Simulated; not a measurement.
# Fe4O8H4, a composed functional: a self-consistent calculation at fixed positions

Program: an electronic-structure code (development build), plane waves with its own PAW datasets. The cell is a slab in vacuum. It was generated, and needn't be a real material.

## Input

Lengths are in Å, energies in eV and positions fractional. Keys for the starting density, mixing and convergence are left out.

```yaml
crystal:
  lattice:
    - [4.565182, 0.0, 0.0]
    - [-0.04475, -3.006471, 0.0]
    - [0.0, 0.0, 26.29665359]
  atoms:
    - { symbol: Fe, position: [0.049655, 0.245528, 0.38218695] }
    - { symbol: Fe, position: [0.522823, 0.657192, 0.67676496] }
    - { symbol: Fe, position: [0.424558, 0.197041, 0.56772114] }
    - { symbol: Fe, position: [0.931947, 0.715763, 0.49073969] }
    - { symbol: O, position: [0.67337, 0.211774, 0.51041374] }
    - { symbol: O, position: [0.180394, 0.701801, 0.54874162] }
    - { symbol: O, position: [0.800353, 0.260791, 0.32323505] }
    - { symbol: O, position: [0.288255, 0.725698, 0.36219087] }
    - { symbol: O, position: [0.1921, 0.19459, 0.45521778] }
    - { symbol: O, position: [0.677003, 0.671988, 0.60326573] }
    - { symbol: O, position: [0.272037, 0.155689, 0.63999741] }
    - { symbol: O, position: [0.795398, 0.705341, 0.41590261] }
    - { symbol: H, position: [0.395693, 0.212662, 0.46567763] }
    - { symbol: H, position: [0.884019, 0.685986, 0.59194155] }
    - { symbol: H, position: [0.062404, 0.171867, 0.65344181] }
    - { symbol: H, position: [0.584015, 0.718945, 0.40583065] }
kpoints:
  mp_grid: { grid: [4, 6, 1], shift: [0.0, 0.5, 0.0] }
magnetization:
  spin_polarized: false
scf:
  occupations: { method: fermi_dirac }
  lower_state_search: "off"
hamiltonian:
  pseudopotentials: { kind: paw }
  xc: { exchange: { rpbe: 0.84, pbe: 0.16 }, correlation: pbesol }
efield:
  axis: 3
  dipole_correction: true
  amplitude: 0.149
basis:
  ecutwfc: 420
```

## Result

- Free energy: -22571.9265 eV per cell, -1410.7454 eV per atom (its zero depends on the PAW datasets)
- Energy extrapolated to zero smearing: -22571.5983 eV per cell
- Valence electrons: 116
- k-points at the start of the run: 12
- Spin: not polarised

Electrons near each atom are the smooth valence density's integral over a sphere (radii in Å: Fe 1.40, O 0.95, H 0.66). The spheres may overlap, only waves up to 11 Å⁻¹ are summed, and the values aren't ionic charges.

| Atom | Electrons |
|---|---|
| Fe 1 | 16.19 |
| Fe 2 | 15.25 |
| Fe 3 | 16.28 |
| Fe 4 | 16.07 |
| O 5 | 5.65 |
| O 6 | 5.67 |
| O 7 | 5.25 |
| O 8 | 5.49 |
| O 9 | 5.85 |
| O 10 | 5.82 |
| O 11 | 5.77 |
| O 12 | 5.81 |
| H 13 | 1.06 |
| H 14 | 1.00 |
| H 15 | 0.92 |
| H 16 | 0.97 |

Long-wave Fourier components of the smooth valence density, as its integral over the cell times exp(-iG·r), in electrons:

| h k l | d, Å | Re | Im |
|---|---|---|---|
| 0 0 1 | 26.297 | -90.0 | 5.52 |
| 0 0 2 | 13.148 | 33.6 | -4.19 |
| 0 0 3 | 8.766 | 10.1 | -1.31 |
| 0 0 4 | 6.574 | -17.2 | 1.78 |
| 0 0 5 | 5.259 | -0.05 | 6.57 |
| 1 0 0 | 4.565 | 0.10 | -3.18 |
| 1 0 1 | 4.497 | -2.47 | -25.1 |
| 1 0 -1 | 4.497 | -7.27 | 31.0 |
| 0 0 6 | 4.383 | 13.7 | -16.3 |
| 1 0 2 | 4.312 | 10.1 | 34.7 |
| 1 0 -2 | 4.312 | 15.9 | -36.6 |
| 1 0 3 | 4.049 | -11.3 | -26.5 |
| 1 0 -3 | 4.049 | -16.1 | 17.5 |
| 0 0 7 | 3.757 | -10.6 | 15.7 |

This state isn't known to be the ground state.
